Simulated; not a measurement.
# WC, r2SCAN: a self-consistent calculation at fixed positions

Program: an electronic-structure code (development build), plane waves with its own PAW datasets. The cell matches entry 2100654 of the Crystallography Open Database, at 1.014 times its volume per atom.

## Input

Lengths are in Å, energies in eV and positions fractional. Keys for the starting density, mixing and convergence are left out.

```yaml
crystal:
  lattice:
    - [2.91544599, 0.0, 0.0]
    - [-1.45772299, 2.52485439, 0.0]
    - [0.0, 0.0, 2.84742528]
  atoms:
    - { symbol: W, position: [0.0, 0.0, 0.0] }
    - { symbol: C, position: [0.6667, 0.3333, 0.5] }
kpoints:
  mp_grid: { grid: [7, 7, 6], shift: [0.0, 0.0, 0.5] }
magnetization:
  spin_polarized: false
scf:
  occupations: { method: gaussian, width: 0.0631 }
  lower_state_search: "off"
hamiltonian:
  pseudopotentials: { kind: paw }
  xc: r2scan
basis:
  ecutwfc: 500
```

## Result

- Free energy: -10649.3258 eV per cell, -5324.6629 eV per atom (its zero depends on the PAW datasets)
- Energy extrapolated to zero smearing: -10649.3254 eV per cell
- Valence electrons: 18
- k-points at the start of the run: 48
- Spin: not polarised

Electrons near each atom are the smooth valence density's integral over a sphere (radii in Å: W 1.40, C 1.06). The spheres may overlap, only waves up to 11 Å⁻¹ are summed, and the values aren't ionic charges.

| Atom | Electrons |
|---|---|
| W 1 | 12.94 |
| C 2 | 4.09 |

Long-wave Fourier components of the smooth valence density, as its integral over the cell times exp(-iG·r), in electrons:

| h k l | d, Å | Re | Im |
|---|---|---|---|
| 0 0 1 | 2.847 | 4.63 | 0.00 |
| 1 0 0 | 2.525 | 4.87 | 1.63 |
| 0 1 0 | 2.525 | 4.87 | -1.63 |
| 1 -1 0 | 2.525 | 4.87 | -1.63 |
| 1 0 1 | 1.889 | 3.95 | -0.94 |
| 1 0 -1 | 1.889 | 3.95 | -0.94 |
| 0 1 1 | 1.889 | 3.95 | 0.94 |
| 0 1 -1 | 1.889 | 3.95 | 0.94 |
| 1 -1 1 | 1.889 | 3.95 | 0.94 |
| 1 -1 -1 | 1.889 | 3.95 | 0.94 |
| 1 1 0 | 1.458 | 2.08 | 0.00 |
| 2 -1 0 | 1.458 | 2.08 | 0.00 |
| 1 -2 0 | 1.458 | 2.08 | 0.00 |
| 0 0 2 | 1.424 | 1.88 | 0.00 |

This state isn't known to be the ground state.
